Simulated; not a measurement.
# Sb2Ru2Tb, PBE +U with spin-orbit coupling: a self-consistent calculation at fixed positions

Program: an electronic-structure code (development build), plane waves with its own PAW datasets. The cell is a known structure type with other elements put in, at an estimated volume. It was generated, and needn't be a real material.

## Input

Lengths are in Å, energies in eV and positions fractional. Keys for the starting density, mixing and convergence are left out.

```yaml
crystal:
  lattice:
    - [0.0, 4.578681, 0.0]
    - [4.578681, 0.0, 0.0]
    - [2.28934, 2.28934, -5.339444]
  atoms:
    - { symbol: Sb, position: [0.38, 0.38, 0.24] }
    - { symbol: Sb, position: [0.62, 0.62, 0.76] }
    - { symbol: Ru, position: [0.75, 0.25, 0.5] }
    - { symbol: Ru, position: [0.25, 0.75, 0.5] }
    - { symbol: Tb, position: [0.0, 0.0, 0.0] }
kpoints:
  mp_grid: { grid: [4, 4, 4], shift: [0.0, 0.0, 0.5] }
magnetization:
  noncollinear: true
  spin_orbit: true
scf:
  occupations: { method: fermi_dirac, width: 0.0253 }
hamiltonian:
  pseudopotentials: { kind: paw_fr }
  xc: pbe
  hubbard:
    projectors: all-electron-ortho-atomic
    sites: [{ species: Tb, l: f, u_eff: 6.6 }]
basis:
  ecutwfc: 420
```

## Result

- Free energy: -34684.7388 eV per cell, -6936.9478 eV per atom (its zero depends on the PAW datasets)
- Energy extrapolated to zero smearing: -34684.7326 eV per cell
- Valence electrons: 81
- k-points at the start of the run: 32 (the crystal's symmetry wasn't imposed)
- Spin: spinor wavefunctions, with every site's spin moment under 0.01 μB

Electrons near each atom are the smooth valence density's integral over a sphere (radii in Å: Sb 1.40, Ru 1.40, Tb 1.40). The spheres may overlap, only waves up to 11 Å⁻¹ are summed, and the values aren't ionic charges.

| Atom | Electrons |
|---|---|
| Sb 1 | 13.39 |
| Sb 2 | 13.39 |
| Ru 3 | 15.06 |
| Ru 4 | 15.06 |
| Tb 5 | 16.59 |

Eigenvalues of the Hubbard occupation matrices (spin and orbital together):

- Tb 5 4f: 0.00 0.00 0.01 0.01 0.13 0.13 1.00 1.00 1.00 1.00 1.00 1.00 1.00 1.00

Long-wave Fourier components of the smooth valence density, as its integral over the cell times exp(-iG·r), in electrons:

| h k l | d, Å | Re | Im |
|---|---|---|---|
| 0 0 1 | 5.339 | -9.93 | 0.00 |
| 0 1 0 | 4.208 | -2.03 | 0.00 |
| 1 0 0 | 4.208 | -2.03 | 0.00 |
| 0 1 1 | 4.208 | -2.03 | 0.00 |
| 1 0 1 | 4.208 | -2.03 | 0.00 |
| 1 -1 0 | 3.238 | 10.2 | 0.00 |
| 1 1 1 | 3.238 | 10.2 | 0.00 |
| 0 1 -1 | 2.810 | 21.5 | 0.00 |
| 1 0 -1 | 2.810 | 21.5 | 0.00 |
| 0 1 2 | 2.810 | 21.5 | 0.00 |
| 1 0 2 | 2.810 | 21.5 | 0.00 |
| 1 1 0 | 2.768 | 29.6 | 0.00 |
| 1 -1 1 | 2.768 | 29.6 | 0.00 |
| 1 -1 -1 | 2.768 | 29.6 | 0.00 |

A later search on this cell and these settings reached a state 1012 meV per atom lower, so the state above isn't the ground state. An open f shell has many self-consistent states, and a run often ends in a higher one.
